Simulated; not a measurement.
# Mn2Pd2, PBE: a self-consistent calculation at fixed positions

Program: an electronic-structure code (development build), plane waves with its own PAW datasets. The cell is strained, with displaced atoms. It was generated, and needn't be a real material.

## Input

Lengths are in Å, energies in eV and positions fractional. Keys for the starting density, mixing and convergence are left out.

```yaml
crystal:
  lattice:
    - [5.967334, 0.05205, 0.073937]
    - [0.026025, 2.845905, 0.040076]
    - [0.046066, 0.049939, 3.593158]
  atoms:
    - { symbol: Mn, position: [0.013822, 0.047331, 0.008025] }
    - { symbol: Mn, position: [0.499828, 0.020389, 0.973468] }
    - { symbol: Pd, position: [0.243215, 0.533864, 0.471654] }
    - { symbol: Pd, position: [0.726538, 0.481377, 0.547028] }
kpoints:
  mp_grid: { grid: [3, 6, 5], shift: [0.5, 0.0, 0.0] }
magnetization:
  spin_polarized: false
scf:
  occupations: { method: fermi_dirac }
  lower_state_search: "off"
hamiltonian:
  pseudopotentials: { kind: paw }
  xc: pbe
basis:
  ecutwfc: 420
```

## Result

- Free energy: -21741.0380 eV per cell, -5435.2595 eV per atom (its zero depends on the PAW datasets)
- Energy extrapolated to zero smearing: -21740.8558 eV per cell
- Valence electrons: 66
- k-points at the start of the run: 46
- Spin: not polarised

Electrons near each atom are the smooth valence density's integral over a sphere (radii in Å: Mn 1.40, Pd 1.40). The spheres may overlap, only waves up to 11 Å⁻¹ are summed, and the values aren't ionic charges.

| Atom | Electrons |
|---|---|
| Mn 1 | 14.27 |
| Mn 2 | 14.42 |
| Pd 3 | 17.33 |
| Pd 4 | 17.32 |

Long-wave Fourier components of the smooth valence density, as its integral over the cell times exp(-iG·r), in electrons:

| h k l | d, Å | Re | Im |
|---|---|---|---|
| 1 0 0 | 5.965 | -1.72 | -1.35 |
| 0 0 1 | 3.591 | -2.79 | 2.84 |
| 1 0 1 | 3.111 | -4.36 | -3.39 |
| 1 0 -1 | 3.043 | 6.78 | 2.37 |
| 2 0 0 | 2.983 | -2.10 | -6.14 |
| 0 1 0 | 2.845 | -2.43 | -3.18 |
| 1 1 0 | 2.585 | 3.77 | -2.12 |
| 1 -1 0 | 2.551 | -2.36 | 0.41 |
| 2 0 1 | 2.323 | 34.5 | 1.88 |
| 2 0 -1 | 2.267 | 32.5 | 1.65 |
| 0 1 1 | 2.260 | 33.5 | -4.37 |
| 0 1 -1 | 2.200 | 31.2 | -4.21 |
| 1 1 1 | 2.135 | -0.43 | -3.68 |
| 1 -1 -1 | 2.094 | -2.16 | 1.91 |

This state isn't known to be the ground state.
